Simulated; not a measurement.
# LuFe2O4, r2SCAN +U: a self-consistent calculation at fixed positions

Program: an electronic-structure code (development build), plane waves with its own PAW datasets. The cell is strained, with displaced atoms. It was generated, and needn't be a real material.

## Input

Lengths are in Å, energies in eV and positions fractional. Keys for the starting density, mixing and convergence are left out.

```yaml
crystal:
  lattice:
    - [3.441376, 0.066842, 0.03519]
    - [-1.662801, 3.054361, 0.00335]
    - [0.047596, -1.999284, 8.663905]
  atoms:
    - { symbol: Lu, position: [0.032771, 0.007702, 0.993138] }
    - { symbol: Fe, position: [0.267454, 0.425303, 0.643311] }
    - { symbol: Fe, position: [0.845802, 0.56157, 0.340444] }
    - { symbol: O, position: [0.098713, 0.247536, 0.389426] }
    - { symbol: O, position: [0.854583, 0.761352, 0.643346] }
    - { symbol: O, position: [0.28255, 0.571211, 0.868298] }
    - { symbol: O, position: [0.722637, 0.416548, 0.118234] }
kpoints:
  mp_grid: { grid: [6, 6, 2], shift: [0.5, 0.5, 0.5] }
magnetization:
  spin_polarized: true
scf:
  occupations: { method: fermi_dirac }
hamiltonian:
  pseudopotentials: { kind: paw }
  xc: r2scan
  hubbard:
    projectors: all-electron-ortho-atomic
    sites: [{ species: Fe, l: d, u_eff: 5.97 }]
basis:
  ecutwfc: 500
```

## Result

- Free energy: -25991.2069 eV per cell, -3713.0296 eV per atom (its zero depends on the PAW datasets)
- Energy extrapolated to zero smearing: -25991.2066 eV per cell
- Valence electrons: 81
- k-points at the start of the run: 36
- Spin: collinear
- Total spin moment of the cell: about 1.0 μB

Electrons near each atom are the smooth valence density's integral over a sphere (radii in Å: Lu 1.40, Fe 1.40, O 0.95). The spheres may overlap, only waves up to 11 Å⁻¹ are summed, and the values aren't ionic charges. The spin moments are the program's own, from other spheres that don't overlap.

| Atom | Electrons | Spin moment, μB |
|---|---|---|
| Lu 1 | 22.96 | 0.00 |
| Fe 2 | 15.50 | 3.88 |
| Fe 3 | 15.78 | -3.19 |
| O 4 | 5.76 | 0.00 |
| O 5 | 5.76 | 0.23 |
| O 6 | 5.78 | 0.11 |
| O 7 | 5.77 | -0.01 |

Long-wave Fourier components of the smooth valence density, as the integral over the cell of the density times exp(-iG·r), in electrons:

| h k l | d, Å | Re | Im |
|---|---|---|---|
| 0 0 1 | 8.676 | 6.16 | 1.19 |
| 0 0 2 | 4.338 | 11.5 | 1.22 |
| 0 1 -1 | 3.060 | 25.2 | -1.41 |
| 1 0 0 | 3.042 | 27.1 | -4.21 |
| 0 1 0 | 3.011 | -11.0 | -1.89 |
| 1 0 -1 | 2.957 | -10.0 | 4.29 |
| 1 -1 0 | 2.934 | 24.2 | -3.16 |
| 0 0 3 | 2.892 | 37.4 | 2.46 |
| 1 -1 1 | 2.890 | -10.1 | 5.04 |
| 1 0 1 | 2.790 | 25.7 | -7.22 |
| 0 1 -2 | 2.774 | 26.6 | -4.67 |
| 1 -1 -1 | 2.681 | 24.8 | -12.1 |
| 0 1 1 | 2.670 | 19.8 | 1.84 |
| 1 0 -2 | 2.607 | 16.9 | -13.4 |

This state isn't known to be the ground state.
